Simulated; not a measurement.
# Au2Ge8Cu6, PBE: a self-consistent calculation at fixed positions

Program: an electronic-structure code (development build), plane waves with its own PAW datasets. The cell is a known structure type with other elements put in, then strained and with its atoms displaced. It was generated, and needn't be a real material.

## Input

Lengths are in Å, energies in eV and positions fractional. Keys for the starting density, mixing and convergence are left out.

```yaml
crystal:
  lattice:
    - [5.73055, -0.069845, 0.128255]
    - [-0.125841, 10.591116, 0.156796]
    - [0.113614, 0.077091, 5.405022]
  atoms:
    - { symbol: Au, position: [0.258167, 0.743936, 0.304787] }
    - { symbol: Au, position: [0.754239, 0.248229, 0.700378] }
    - { symbol: Ge, position: [0.57364, 0.255316, 0.063916] }
    - { symbol: Ge, position: [0.929511, 0.250028, 0.04382] }
    - { symbol: Ge, position: [0.043099, 0.753737, 0.949146] }
    - { symbol: Ge, position: [0.441805, 0.744236, 0.956497] }
    - { symbol: Cu, position: [0.250232, 0.260351, 0.571529] }
    - { symbol: Cu, position: [0.756743, 0.74825, 0.426422] }
    - { symbol: Cu, position: [0.265933, 0.009211, 0.159589] }
    - { symbol: Cu, position: [0.253151, 0.482422, 0.16413] }
    - { symbol: Cu, position: [0.748015, 0.974885, 0.824064] }
    - { symbol: Cu, position: [0.759593, 0.518483, 0.832917] }
    - { symbol: Ge, position: [0.247075, 0.638592, 0.662668] }
    - { symbol: Ge, position: [0.229854, 0.854842, 0.667701] }
    - { symbol: Ge, position: [0.748928, 0.359384, 0.340973] }
    - { symbol: Ge, position: [0.760576, 0.142289, 0.335417] }
kpoints:
  mp_grid: { grid: [3, 2, 4], shift: [0.0, 0.5, 0.5] }
magnetization:
  spin_polarized: false
scf:
  occupations: { method: fermi_dirac }
  lower_state_search: "off"
hamiltonian:
  pseudopotentials: { kind: paw }
  xc: pbe
basis:
  ecutwfc: 420
```

## Result

- Free energy: -100384.8483 eV per cell, -6274.0530 eV per atom (its zero depends on the PAW datasets)
- Energy extrapolated to zero smearing: -100384.7883 eV per cell
- Valence electrons: 264
- k-points at the start of the run: 12
- Spin: not polarised

Electrons near each atom are the smooth valence density's integral over a sphere (radii in Å: Au 1.40, Ge 1.40, Cu 1.40). The spheres may overlap, only waves up to 11 Å⁻¹ are summed, and the values aren't ionic charges.

| Atom | Electrons |
|---|---|
| Au 1 | 18.63 |
| Au 2 | 18.65 |
| Ge 3 | 14.20 |
| Ge 4 | 14.28 |
| Ge 5 | 13.72 |
| Ge 6 | 13.83 |
| Cu 7 | 17.99 |
| Cu 8 | 18.00 |
| Cu 9 | 17.97 |
| Cu 10 | 18.00 |
| Cu 11 | 17.98 |
| Cu 12 | 18.01 |
| Ge 13 | 13.65 |
| Ge 14 | 13.72 |
| Ge 15 | 13.76 |
| Ge 16 | 13.79 |

Long-wave Fourier components of the smooth valence density, as its integral over the cell times exp(-iG·r), in electrons:

| h k l | d, Å | Re | Im |
|---|---|---|---|
| 0 1 0 | 10.585 | -3.09 | 1.99 |
| 1 0 0 | 5.725 | 2.05 | 3.20 |
| 0 0 1 | 5.399 | 14.2 | 0.27 |
| 0 2 0 | 5.293 | -57.8 | 3.80 |
| 1 -1 0 | 5.089 | -45.4 | 1.08 |
| 1 1 0 | 4.984 | 44.5 | 2.65 |
| 0 1 1 | 4.869 | -7.59 | 1.66 |
| 0 1 -1 | 4.753 | 9.61 | 0.17 |
| 1 0 1 | 4.017 | -26.9 | 6.50 |
| 1 -2 0 | 3.936 | -3.73 | -4.31 |
| 1 0 -1 | 3.845 | 23.4 | -4.59 |
| 1 2 0 | 3.839 | -1.19 | -2.68 |
| 0 2 1 | 3.837 | 30.4 | 1.64 |
| 1 1 1 | 3.762 | 11.7 | -5.17 |

This state isn't known to be the ground state.
